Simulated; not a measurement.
# Eu2W2O8, BLYP: a self-consistent calculation at fixed positions

Program: an electronic-structure code (development build), plane waves with its own PAW datasets. The cell is a known structure type with other elements put in, at an estimated volume. It was generated, and needn't be a real material.

## Input

Lengths are in Å, energies in eV and positions fractional. Keys for the starting density, mixing and convergence are left out.

```yaml
crystal:
  lattice:
    - [0.0, 5.362908, 0.0]
    - [5.362908, 0.0, 0.0]
    - [2.681454, 2.681454, -5.866643]
  atoms:
    - { symbol: Eu, position: [0.875, 0.625, 0.75] }
    - { symbol: Eu, position: [0.125, 0.375, 0.25] }
    - { symbol: W, position: [0.375, 0.125, 0.75] }
    - { symbol: W, position: [0.625, 0.875, 0.25] }
    - { symbol: O, position: [0.2158, 0.3579, 0.5822] }
    - { symbol: O, position: [0.8579, 0.202, 0.0822] }
    - { symbol: O, position: [0.702, 0.0599, 0.5822] }
    - { symbol: O, position: [0.5599, 0.7158, 0.0822] }
    - { symbol: O, position: [0.7842, 0.6421, 0.4178] }
    - { symbol: O, position: [0.1421, 0.798, 0.9178] }
    - { symbol: O, position: [0.298, 0.9401, 0.4178] }
    - { symbol: O, position: [0.4401, 0.2842, 0.9178] }
kpoints:
  mp_grid: { grid: [4, 4, 3], shift: [0.0, 0.0, 0.0] }
magnetization:
  spin_polarized: false
scf:
  occupations: { method: fermi_dirac }
  lower_state_search: "off"
hamiltonian:
  pseudopotentials: { kind: paw }
  xc: blyp
basis:
  ecutwfc: 420
```

## Result

- Free energy: -42948.6903 eV per cell, -3579.0575 eV per atom (its zero depends on the PAW datasets)
- Energy extrapolated to zero smearing: -42948.2011 eV per cell
- Valence electrons: 110
- k-points at the start of the run: 26
- Spin: not polarised

Electrons near each atom are the smooth valence density's integral over a sphere (radii in Å: Eu 1.40, W 1.40, O 0.95). The spheres may overlap, only waves up to 11 Å⁻¹ are summed, and the values aren't ionic charges.

| Atom | Electrons |
|---|---|
| Eu 1 | 14.72 |
| Eu 2 | 14.72 |
| W 3 | 13.69 |
| W 4 | 13.69 |
| O 5 | 5.77 |
| O 6 | 5.77 |
| O 7 | 5.77 |
| O 8 | 5.77 |
| O 9 | 5.77 |
| O 10 | 5.77 |
| O 11 | 5.77 |
| O 12 | 5.77 |

Long-wave Fourier components of the smooth valence density, as its integral over the cell times exp(-iG·r), in electrons:

| h k l | d, Å | Re | Im |
|---|---|---|---|
| 0 1 0 | 4.878 | 0.29 | 0.00 |
| 0 1 1 | 4.878 | 0.29 | 0.00 |
| 1 0 0 | 4.878 | -0.29 | 0.00 |
| 1 0 1 | 4.878 | 0.29 | 0.00 |
| 1 1 0 | 3.185 | -36.1 | 0.00 |
| 1 1 2 | 3.185 | 36.1 | 0.00 |
| 1 -1 1 | 3.185 | 36.1 | 0.00 |
| 1 -1 -1 | 3.185 | -36.1 | 0.00 |
| 0 1 2 | 3.160 | -3.51 | 0.00 |
| 0 1 -1 | 3.160 | -3.51 | 0.00 |
| 1 0 2 | 3.160 | 3.51 | 0.00 |
| 1 0 -1 | 3.160 | -3.51 | 0.00 |
| 0 0 2 | 2.933 | -14.8 | 0.00 |
| 0 2 1 | 2.682 | 8.56 | 0.00 |

A later search on this cell and these settings reached a state 5.1 meV per atom lower, so the state above isn't the ground state.
